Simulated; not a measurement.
# Ge4Ce2, PBE: a self-consistent calculation at fixed positions

Program: an electronic-structure code (development build), plane waves with its own PAW datasets. The cell is strained, with displaced atoms. It was generated, and needn't be a real material.

## Input

Lengths are in Å, energies in eV and positions fractional. Keys for the starting density, mixing and convergence are left out.

```yaml
crystal:
  lattice:
    - [-0.064158, 4.078098, 0.020802]
    - [4.100884, -0.064158, 0.000182]
    - [2.018056, 1.971933, -6.977324]
  atoms:
    - { symbol: Ge, position: [0.422199, 0.383363, 0.175174] }
    - { symbol: Ge, position: [0.139408, 0.677762, 0.671482] }
    - { symbol: Ge, position: [0.357314, 0.83762, 0.367826] }
    - { symbol: Ge, position: [0.566827, 0.611032, 0.859748] }
    - { symbol: Ce, position: [0.975854, 0.995437, 0.005183] }
    - { symbol: Ce, position: [0.757884, 0.262405, 0.495009] }
kpoints:
  mp_grid: { grid: [5, 5, 3], shift: [0.5, 0.5, 0.5] }
magnetization:
  spin_polarized: false
scf:
  occupations: { method: fermi_dirac }
  lower_state_search: "off"
hamiltonian:
  pseudopotentials: { kind: paw }
  xc: pbe
basis:
  ecutwfc: 420
```

## Result

- Free energy: -30332.8622 eV per cell, -5055.4770 eV per atom (its zero depends on the PAW datasets)
- Energy extrapolated to zero smearing: -30332.7026 eV per cell
- Valence electrons: 80
- k-points at the start of the run: 38
- Spin: not polarised

Electrons near each atom are the smooth valence density's integral over a sphere (radii in Å: Ge 1.40, Ce 1.40). The spheres may overlap, only waves up to 11 Å⁻¹ are summed, and the values aren't ionic charges.

| Atom | Electrons |
|---|---|
| Ge 1 | 13.46 |
| Ge 2 | 13.50 |
| Ge 3 | 13.56 |
| Ge 4 | 13.42 |
| Ce 5 | 9.49 |
| Ce 6 | 9.51 |

Long-wave Fourier components of the smooth valence density, as the integral over the cell of the density times exp(-iG·r), in electrons:

| h k l | d, Å | Re | Im |
|---|---|---|---|
| 0 0 1 | 6.987 | -0.76 | -0.35 |
| 0 1 0 | 3.934 | -9.60 | 12.6 |
| 0 1 1 | 3.933 | -17.6 | -11.0 |
| 1 0 0 | 3.924 | -12.8 | -10.1 |
| 1 0 1 | 3.903 | -10.1 | 16.8 |
| 0 0 2 | 3.494 | -3.40 | 3.56 |
| 1 0 -1 | 3.083 | 1.97 | -5.52 |
| 0 1 -1 | 3.078 | 8.05 | 3.04 |
| 0 1 2 | 3.077 | -0.20 | -0.55 |
| 1 0 2 | 3.052 | 2.13 | -1.28 |
| 1 -1 0 | 2.937 | -0.34 | -0.37 |
| 1 1 1 | 2.846 | 0.38 | 2.89 |
| 1 -1 -1 | 2.714 | 28.5 | 3.67 |
| 1 -1 1 | 2.701 | 26.1 | -0.81 |

This state isn't known to be the ground state. Spin polarisation was switched off, and a magnetic state may lie much lower.
